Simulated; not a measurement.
# DyO6C3H3, r2SCAN: a self-consistent calculation at fixed positions

Program: an electronic-structure code (development build), plane waves with its own PAW datasets. The cell is strained, with displaced atoms. It was generated, and needn't be a real material.

## Input

Lengths are in Å, energies in eV and positions fractional. Keys for the starting density, mixing and convergence are left out.

```yaml
crystal:
  lattice:
    - [5.086171, 2.828544, 1.320426]
    - [-5.230514, 3.031635, 1.427193]
    - [0.10371, -5.834515, 1.315389]
  atoms:
    - { symbol: Dy, position: [0.050277, 0.062717, 0.057941] }
    - { symbol: O, position: [0.167371, 0.173821, 0.778144] }
    - { symbol: O, position: [0.733182, 0.144212, 0.130253] }
    - { symbol: O, position: [0.168981, 0.76145, 0.174123] }
    - { symbol: O, position: [0.488656, 0.487998, 0.735372] }
    - { symbol: O, position: [0.73058, 0.472357, 0.473356] }
    - { symbol: O, position: [0.44891, 0.710903, 0.456684] }
    - { symbol: C, position: [0.458782, 0.457492, 0.925121] }
    - { symbol: C, position: [0.923134, 0.458634, 0.460016] }
    - { symbol: C, position: [0.468555, 0.934906, 0.468598] }
    - { symbol: H, position: [0.694529, 0.694339, 0.21226] }
    - { symbol: H, position: [0.229798, 0.704598, 0.696386] }
    - { symbol: H, position: [0.676817, 0.205668, 0.681925] }
kpoints:
  mp_grid: { grid: [5, 5, 5], shift: [0.5, 0.5, 0.5] }
magnetization:
  spin_polarized: false
scf:
  occupations: { method: fermi_dirac }
  lower_state_search: standard
hamiltonian:
  pseudopotentials: { kind: paw }
  xc: r2scan
basis:
  ecutwfc: 500
```

## Result

- Free energy: -14830.1041 eV per cell, -1140.7772 eV per atom (its zero depends on the PAW datasets)
- Energy extrapolated to zero smearing: -14829.9703 eV per cell
- Valence electrons: 71
- k-points at the start of the run: 63
- Spin: not polarised

Electrons near each atom are the smooth valence density's integral over a sphere (radii in Å: Dy 1.40, O 0.95, C 1.06, H 0.66). The spheres may overlap, only waves up to 11 Å⁻¹ are summed, and the values aren't ionic charges.

| Atom | Electrons |
|---|---|
| Dy 1 | 17.64 |
| O 2 | 5.96 |
| O 3 | 5.85 |
| O 4 | 5.96 |
| O 5 | 5.96 |
| O 6 | 6.06 |
| O 7 | 5.94 |
| C 8 | 5.34 |
| C 9 | 5.30 |
| C 10 | 5.42 |
| H 11 | 0.91 |
| H 12 | 0.82 |
| H 13 | 0.97 |

Long-wave Fourier components of the smooth valence density, as its integral over the cell times exp(-iG·r), in electrons:

| h k l | d, Å | Re | Im |
|---|---|---|---|
| 0 1 -1 | 5.169 | 14.5 | -1.45 |
| 1 -1 0 | 5.154 | 13.6 | 1.33 |
| 1 0 -1 | 4.997 | 14.7 | 1.09 |
| 0 1 0 | 3.739 | 5.02 | -4.81 |
| 1 0 0 | 3.668 | 4.44 | -4.41 |
| 0 0 1 | 3.668 | 6.69 | -4.76 |
| 1 -2 1 | 3.014 | -0.86 | -0.62 |
| 1 1 -1 | 2.997 | 12.6 | 10.6 |
| 1 -1 -1 | 2.990 | 14.6 | -8.96 |
| 1 -1 1 | 2.986 | 14.9 | 12.1 |
| 1 1 -2 | 2.920 | -1.09 | -0.22 |
| 2 -1 -1 | 2.912 | -0.78 | 2.34 |
| 0 2 -1 | 2.639 | 5.31 | -14.2 |
| 1 -2 0 | 2.635 | 4.93 | 15.0 |

This state isn't known to be the ground state.
